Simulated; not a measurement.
# Se2VSc, PBE: a self-consistent calculation at fixed positions

Program: an electronic-structure code (development build), plane waves with its own PAW datasets. The cell is a known structure type with other elements put in, at an estimated volume. It was generated, and needn't be a real material.

## Input

Lengths are in Å, energies in eV and positions fractional. Keys for the starting density, mixing and convergence are left out.

```yaml
crystal:
  lattice:
    - [1.95461547, 3.385491, 0.0]
    - [-1.95461547, 3.385491, 0.0]
    - [0.0, 0.0, 6.38536822]
  atoms:
    - { symbol: Se, position: [0.3333, 0.3334, 0.776] }
    - { symbol: Se, position: [0.6667, 0.6666, 0.2542] }
    - { symbol: V, position: [0.3333, 0.3334, 0.4126], spin: 2, spin_axis: [1.0, 0.0, 0.0] }
    - { symbol: Sc, position: [0.0, 0.0, 0.0] }
kpoints:
  mp_grid: { grid: [5, 5, 3], shift: [0.0, 0.0, 0.0] }
magnetization:
  noncollinear: true
  spin_orbit: false
  spin_spiral: { q: [0.299, -0.323, -0.062] }
scf:
  occupations: { method: gaussian, width: 0.1727 }
hamiltonian:
  pseudopotentials: { kind: paw }
  xc: pbe
basis:
  ecutwfc: 420
```

## Result

- Free energy: -15990.0124 eV per cell, -3997.5031 eV per atom (its zero depends on the PAW datasets)
- Energy extrapolated to zero smearing: -15989.9866 eV per cell
- Valence electrons: 56
- k-points at the start of the run: 38
- Spin: spinor wavefunctions

Electrons near each atom are the smooth valence density's integral over a sphere (radii in Å: Se 1.40, V 1.40, Sc 1.40). The spheres may overlap, only waves up to 11 Å⁻¹ are summed, and the values aren't ionic charges. The spin moments are the program's own, under a smooth weight round each atom that overlaps its neighbours', so an atom can show some of a neighbour's spin and they needn't add up to the total. Each is in the spiral's frame at its atom.

| Atom | Electrons | Spin moment (x, y, z), μB |
|---|---|---|
| Se 1 | 15.27 | 0.02, 0.00, 0.00 |
| Se 2 | 15.35 | 0.00, 0.00, 0.00 |
| V 3 | 12.23 | 1.84, 0.00, 0.00 |
| Sc 4 | 9.59 | 0.01, 0.00, 0.00 |

Long-wave Fourier components of the smooth valence density, as its integral over the cell times exp(-iG·r), in electrons:

| h k l | d, Å | Re | Im |
|---|---|---|---|
| 0 0 1 | 6.385 | 1.54 | -6.15 |
| 0 1 0 | 3.385 | -9.36 | -7.86 |
| 1 0 0 | 3.385 | -9.34 | -7.86 |
| 1 1 0 | 3.385 | -9.34 | 7.86 |
| 0 0 2 | 3.193 | -11.5 | 12.0 |
| 0 1 1 | 2.991 | 24.0 | 6.60 |
| 0 1 -1 | 2.991 | -5.84 | 2.13 |
| 1 0 1 | 2.991 | 24.0 | 6.60 |
| 1 0 -1 | 2.991 | -5.85 | 2.13 |
| 1 1 1 | 2.991 | -5.85 | -2.13 |
| 1 1 -1 | 2.991 | 24.0 | -6.61 |
| 0 1 2 | 2.323 | 19.4 | -7.74 |
| 0 1 -2 | 2.323 | 4.80 | 1.63 |
| 1 0 2 | 2.323 | 19.4 | -7.74 |

This state isn't known to be the ground state.
